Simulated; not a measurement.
# Co2S3Sb, B3LYP: a self-consistent calculation at fixed positions

Program: an electronic-structure code (development build), plane waves with its own PAW datasets. The cell is a crystal's, with a point defect. It was generated, and needn't be a real material.

## Input

Lengths are in Å, energies in eV and positions fractional. Keys for the starting density, mixing and convergence are left out.

```yaml
crystal:
  lattice:
    - [4.757766, 0.003672, -0.010079]
    - [0.00441, 5.701016, -0.00092]
    - [-0.007462, -0.000567, 3.522541]
  atoms:
    - { symbol: Co, position: [0.255343, 0.010607, 0.005749], spin: 3.0 }
    - { symbol: Co, position: [0.722405, 0.51073, 0.483253], spin: 3.0 }
    - { symbol: S, position: [0.05049, 0.369663, 0.972281] }
    - { symbol: Sb, position: [0.944173, 0.866367, 0.479549] }
    - { symbol: S, position: [0.443667, 0.608282, 0.015937] }
    - { symbol: S, position: [0.537645, 0.159561, 0.546506] }
kpoints:
  mp_grid: { grid: [4, 3, 5], shift: [0, 0, 0] }
magnetization:
  spin_polarized: true
scf:
  occupations: { method: fermi_dirac }
hamiltonian:
  pseudopotentials: { kind: paw }
  xc: b3lyp
basis:
  ecutwfc: 420
```

## Result

- Free energy: -19483.7615 eV per cell, -3247.2936 eV per atom (its zero depends on the PAW datasets)
- Energy extrapolated to zero smearing: -19483.7592 eV per cell
- Valence electrons: 67
- k-points at the start of the run: 31
- Spin: collinear
- Total spin moment of the cell: about 1.0 μB

Electrons near each atom are the smooth valence density's integral over a sphere (radii in Å: Co 1.39, S 1.32, Sb 1.40). The spheres may overlap, only waves up to 11 Å⁻¹ are summed, and the values aren't ionic charges. The spin moments are the program's own, from other spheres that don't overlap.

| Atom | Electrons | Spin moment, μB |
|---|---|---|
| Co 1 | 17.08 | -0.01 |
| Co 2 | 17.23 | 1.01 |
| S 3 | 5.37 | 0.01 |
| Sb 4 | 13.36 | -0.02 |
| S 5 | 5.45 | 0.03 |
| S 6 | 5.52 | -0.02 |

Long-wave Fourier components of the smooth valence density, as its integral over the cell times exp(-iG·r), in electrons:

| h k l | d, Å | Re | Im |
|---|---|---|---|
| 0 1 0 | 5.701 | 4.09 | 4.88 |
| 1 0 0 | 4.758 | 3.85 | 2.01 |
| 1 1 0 | 3.656 | 3.01 | -17.5 |
| 1 -1 0 | 3.650 | 10.6 | -28.4 |
| 0 0 1 | 3.522 | -6.62 | -2.04 |
| 0 1 -1 | 2.997 | 12.3 | -6.80 |
| 0 1 1 | 2.996 | 16.2 | -5.93 |
| 0 2 0 | 2.850 | 22.8 | 2.96 |
| 1 0 -1 | 2.837 | -5.01 | -28.4 |
| 1 0 1 | 2.825 | -2.81 | -30.0 |
| 1 1 -1 | 2.541 | -3.15 | -9.13 |
| 1 -1 -1 | 2.538 | -5.76 | 9.32 |
| 1 1 1 | 2.532 | -5.40 | -11.2 |
| 1 -1 1 | 2.531 | -9.41 | 5.73 |

This state isn't known to be the ground state. A hybrid can settle in a wrong state on a partly filled d or f shell, so these values are doubtful.
